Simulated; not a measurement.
# Se2O6Pb2, r2SCAN: a self-consistent calculation at fixed positions

Program: an electronic-structure code (development build), plane waves with its own PAW datasets. The cell matches entry 1526029 of the Crystallography Open Database, at 0.975 times its volume per atom.

## Input

Lengths are in Å, energies in eV and positions fractional. Keys for the starting density, mixing and convergence are left out.

```yaml
crystal:
  lattice:
    - [5.116489, 0.0, 4.121536]
    - [0.0, 5.433654, 0.0]
    - [-1.735071, 0.0, 4.121536]
  atoms:
    - { symbol: Se, position: [0.3381, 0.75, 0.5866] }
    - { symbol: Se, position: [0.6619, 0.25, 0.4134] }
    - { symbol: O, position: [0.8283, 0.0297, 0.3036] }
    - { symbol: O, position: [0.1717, 0.5297, 0.6964] }
    - { symbol: O, position: [0.1717, 0.9703, 0.6964] }
    - { symbol: O, position: [0.8283, 0.4703, 0.3036] }
    - { symbol: Pb, position: [0.1979, 0.25, 0.1402] }
    - { symbol: Pb, position: [0.8021, 0.75, 0.8598] }
    - { symbol: O, position: [0.6221, 0.25, 0.8169] }
    - { symbol: O, position: [0.3779, 0.75, 0.1831] }
kpoints:
  mp_grid: { grid: [3, 4, 4], shift: [0.0, 0.5, 0.0] }
magnetization:
  spin_polarized: false
scf:
  occupations: { method: fermi_dirac }
  lower_state_search: "off"
hamiltonian:
  pseudopotentials: { kind: paw }
  xc: r2scan
basis:
  ecutwfc: 500
```

## Result

- Free energy: -38204.0600 eV per cell, -3820.4060 eV per atom (its zero depends on the PAW datasets)
- Energy extrapolated to zero smearing: -38204.0600 eV per cell
- Valence electrons: 96
- k-points at the start of the run: 14
- Spin: not polarised

Electrons near each atom are the smooth valence density's integral over a sphere (radii in Å: Se 1.40, O 0.95, Pb 1.40). The spheres may overlap, only waves up to 11 Å⁻¹ are summed, and the values aren't ionic charges.

| Atom | Electrons |
|---|---|
| Se 1 | 17.47 |
| Se 2 | 17.47 |
| O 3 | 5.90 |
| O 4 | 5.90 |
| O 5 | 5.90 |
| O 6 | 5.90 |
| Pb 7 | 11.73 |
| Pb 8 | 11.73 |
| O 9 | 5.71 |
| O 10 | 5.71 |

Long-wave Fourier components of the smooth valence density, as its integral over the cell times exp(-iG·r), in electrons:

| h k l | d, Å | Re | Im |
|---|---|---|---|
| 1 0 0 | 6.315 | -4.98 | 0.00 |
| 0 0 1 | 4.298 | -11.8 | 0.00 |
| 1 0 1 | 4.122 | 16.4 | 0.00 |
| 1 1 0 | 4.119 | 13.6 | 0.00 |
| 1 -1 0 | 4.119 | -13.6 | 0.00 |
| 0 1 1 | 3.371 | -19.2 | 0.00 |
| 0 1 -1 | 3.371 | 19.2 | 0.00 |
| 1 1 1 | 3.284 | -29.9 | 0.00 |
| 1 -1 1 | 3.284 | 29.9 | 0.00 |
| 1 0 -1 | 3.170 | -0.32 | 0.00 |
| 2 0 0 | 3.157 | -31.9 | 0.00 |
| 2 0 1 | 2.965 | 9.36 | 0.00 |
| 1 1 -1 | 2.738 | -16.4 | 0.00 |
| 1 -1 -1 | 2.738 | 16.4 | 0.00 |

This state isn't known to be the ground state.
